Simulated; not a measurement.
# Be2, PBE: a self-consistent calculation at fixed positions

Program: an electronic-structure code (development build), plane waves with its own PAW datasets. The cell is strained, with displaced atoms. It was generated, and needn't be a real material.

## Input

Lengths are in Å, energies in eV and positions fractional. Keys for the starting density, mixing and convergence are left out.

```yaml
crystal:
  lattice:
    - [2.23028, -0.006706, -0.013191]
    - [-1.120947, 2.05624, -0.005151]
    - [-0.020674, -0.021258, 3.451084]
  atoms:
    - { symbol: Be, position: [0.316926, 0.680263, 0.22553] }
    - { symbol: Be, position: [0.664637, 0.312783, 0.711003] }
kpoints:
  mp_grid: { grid: [9, 9, 5], shift: [0.5, 0.0, 0.0] }
magnetization:
  spin_polarized: false
scf:
  occupations: { method: fermi_dirac }
  lower_state_search: "off"
hamiltonian:
  pseudopotentials: { kind: paw }
  xc: pbe
basis:
  ecutwfc: 420
```

## Result

- Free energy: -185.4409 eV per cell, -92.7205 eV per atom (its zero depends on the PAW datasets)
- Energy extrapolated to zero smearing: -185.4375 eV per cell
- Valence electrons: 4
- k-points at the start of the run: 203
- Spin: not polarised

Electrons near each atom are the smooth valence density's integral over a sphere (radii in Å: Be 1.31). The spheres may overlap, only waves up to 11 Å⁻¹ are summed, and the values aren't ionic charges.

| Atom | Electrons |
|---|---|
| Be 1 | 2.41 |
| Be 2 | 2.41 |

Long-wave Fourier components of the smooth valence density, as its integral over the cell times exp(-iG·r), in electrons:

| h k l | d, Å | Re | Im |
|---|---|---|---|
| 0 0 1 | 3.451 | -0.09 | -0.02 |
| 0 1 0 | 2.053 | -0.11 | 0.00 |
| 1 -1 0 | 1.965 | -0.10 | 0.00 |
| 1 0 0 | 1.955 | -0.07 | 0.00 |
| 0 1 -1 | 1.774 | 0.07 | -0.01 |
| 0 1 1 | 1.755 | -0.08 | -0.02 |
| 0 0 2 | 1.725 | 0.10 | 0.04 |
| 1 0 -1 | 1.713 | -0.09 | 0.01 |
| 1 -1 -1 | 1.711 | 0.08 | -0.01 |
| 1 -1 1 | 1.704 | -0.08 | -0.02 |
| 1 0 1 | 1.689 | 0.10 | 0.03 |
| 0 1 -2 | 1.329 | -0.04 | 0.01 |
| 0 1 2 | 1.313 | -0.02 | -0.01 |
| 1 0 -2 | 1.304 | -0.03 | 0.01 |

This state isn't known to be the ground state.
